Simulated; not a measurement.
# S4Cs2Fe2, r2SCAN: a self-consistent calculation at fixed positions

Program: an electronic-structure code (development build), plane waves with its own PAW datasets. The cell matches entry 1534325 of the Crystallography Open Database, at 1.007 times its volume per atom.

## Input

Lengths are in Å, energies in eV and positions fractional. Keys for the starting density, mixing and convergence are left out.

```yaml
crystal:
  lattice:
    - [-3.57317874, 5.97367329, 2.71621722]
    - [3.57317874, -5.97367329, 2.71621722]
    - [3.57317874, 5.97367329, -2.71621722]
  atoms:
    - { symbol: S, position: [0.0, 0.244, 0.244] }
    - { symbol: S, position: [0.0, 0.756, 0.756] }
    - { symbol: Cs, position: [0.329, 0.0, 0.329] }
    - { symbol: Cs, position: [0.671, 0.0, 0.671] }
    - { symbol: Fe, position: [0.242, 0.242, 0.0], spin: 4.0 }
    - { symbol: Fe, position: [0.758, 0.758, 0.0], spin: -4.0 }
    - { symbol: S, position: [0.651, 0.5, 0.151] }
    - { symbol: S, position: [0.349, 0.5, 0.849] }
kpoints:
  mp_grid: { grid: [4, 4, 3], shift: [0.0, 0.5, 0.0] }
magnetization:
  spin_polarized: true
scf:
  occupations: { method: fermi_dirac, width: 0.0454 }
hamiltonian:
  pseudopotentials: { kind: paw }
  xc: r2scan
basis:
  ecutwfc: 500
```

## Result

- Free energy: -23975.5762 eV per cell, -2996.9470 eV per atom (its zero depends on the PAW datasets)
- Energy extrapolated to zero smearing: -23975.5762 eV per cell
- Valence electrons: 74
- k-points at the start of the run: 24
- Spin: collinear
- Total spin moment of the cell: about 0.0 μB

Electrons near each atom are the smooth valence density's integral over a sphere (radii in Å: S 1.32, Cs 1.40, Fe 1.40). The spheres may overlap, only waves up to 11 Å⁻¹ are summed, and the values aren't ionic charges. The spin moments are the program's own, from other spheres that don't overlap.

| Atom | Electrons | Spin moment, μB |
|---|---|---|
| S 1 | 5.45 | 0.00 |
| S 2 | 5.45 | 0.00 |
| Cs 3 | 6.68 | 0.00 |
| Cs 4 | 6.68 | 0.00 |
| Fe 5 | 15.85 | 3.23 |
| Fe 6 | 15.85 | -3.23 |
| S 7 | 5.39 | 0.00 |
| S 8 | 5.39 | 0.00 |

Long-wave Fourier components of the smooth valence density, as its integral over the cell times exp(-iG·r), in electrons:

| h k l | d, Å | Re | Im |
|---|---|---|---|
| 1 -1 0 | 6.133 | 28.9 | 0.00 |
| 0 0 1 | 6.133 | 28.9 | 0.00 |
| 1 -1 1 | 5.974 | 28.3 | 0.00 |
| 0 1 -1 | 4.945 | -0.29 | 0.00 |
| 1 0 0 | 4.945 | -0.29 | 0.00 |
| 0 1 0 | 4.325 | 3.48 | 0.00 |
| 1 0 -1 | 4.325 | 3.48 | 0.00 |
| 1 -1 -1 | 3.573 | 32.5 | 0.00 |
| 1 -2 1 | 3.503 | -0.61 | 0.00 |
| 0 1 -2 | 3.503 | -0.61 | 0.00 |
| 1 0 1 | 3.503 | -0.61 | 0.00 |
| 2 -1 0 | 3.503 | -0.61 | 0.00 |
| 2 -2 1 | 3.479 | 26.0 | 0.00 |
| 1 -1 2 | 3.479 | 26.0 | 0.00 |

This state isn't known to be the ground state.
